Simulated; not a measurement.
# RhCrO2, a composed functional: a self-consistent calculation at fixed positions

Program: an electronic-structure code (development build), plane waves with its own PAW datasets. The cell is a known structure type with other elements put in, at an estimated volume. It was generated, and needn't be a real material.

## Input

Lengths are in Å, energies in eV and positions fractional. Keys for the starting density, mixing and convergence are left out.

```yaml
crystal:
  lattice:
    - [3.079231, 0.0, 0.0]
    - [-1.539616, 2.666694, 0.0]
    - [0.0, -1.777793, 5.729543]
  atoms:
    - { symbol: Rh, position: [0.5, 0.0, 0.5], spin: 1.0 }
    - { symbol: Cr, position: [0.0, 0.0, 0.0], spin: -3.0 }
    - { symbol: O, position: [0.111, 0.222, 0.333], spin: 0.0 }
    - { symbol: O, position: [0.889, 0.778, 0.667], spin: 0.0 }
kpoints:
  mp_grid: { grid: [4, 4, 2], shift: [0, 0, 0] }
magnetization:
  spin_polarized: true
scf:
  occupations: { method: fermi_dirac }
hamiltonian:
  pseudopotentials: { kind: paw }
  xc:
    exchange: pbe
    correlation: pbe
    exx: [{ coeff: 0.354, omega: 0.655 }, { coeff: 0.122 }]
basis:
  ecutwfc: 420
```

## Result

The hybrid ran on the mesh above. Its free energy and density were then corrected to a 7×7×3 mesh, by adding the change that a PBE run showed between the two meshes.

- Free energy: -10915.1508 eV per cell, -2728.7877 eV per atom (its zero depends on the PAW datasets)
- Valence electrons: 43
- k-points at the start of the run: 14
- Spin: collinear
- Total spin moment of the cell: about -3.7 μB

Electrons near each atom are the smooth valence density's integral over a sphere (radii in Å: Rh 1.40, Cr 1.40, O 0.95). The spheres may overlap, only waves up to 11 Å⁻¹ are summed, and the values aren't ionic charges. The spin moments are the program's own, from other spheres that don't overlap.

| Atom | Electrons | Spin moment, μB |
|---|---|---|
| Rh 1 | 16.81 | -0.06 |
| Cr 2 | 13.50 | -2.85 |
| O 3 | 5.83 | 0.00 |
| O 4 | 5.83 | 0.00 |

Long-wave Fourier components of the smooth valence density, as its integral over the cell times exp(-iG·r), in electrons:

| h k l | d, Å | Re | Im |
|---|---|---|---|
| 0 0 1 | 5.729 | -7.91 | 0.00 |
| 0 0 2 | 2.865 | 14.9 | 0.00 |
| 1 -1 0 | 2.635 | 5.33 | 0.00 |
| 0 1 -1 | 2.635 | 5.33 | 0.00 |
| 1 0 0 | 2.635 | 5.33 | 0.00 |
| 1 0 -1 | 2.547 | 18.9 | 0.00 |
| 0 1 0 | 2.547 | 18.9 | 0.00 |
| 1 -1 1 | 2.547 | 18.9 | 0.00 |
| 1 -1 -1 | 2.266 | 8.95 | 0.00 |
| 0 1 -2 | 2.266 | 8.94 | 0.00 |
| 1 0 1 | 2.266 | 8.95 | 0.00 |
| 0 1 1 | 2.107 | -6.19 | 0.00 |
| 1 0 -2 | 2.107 | -6.19 | 0.00 |
| 1 -1 2 | 2.107 | -6.19 | 0.00 |

This state isn't known to be the ground state.
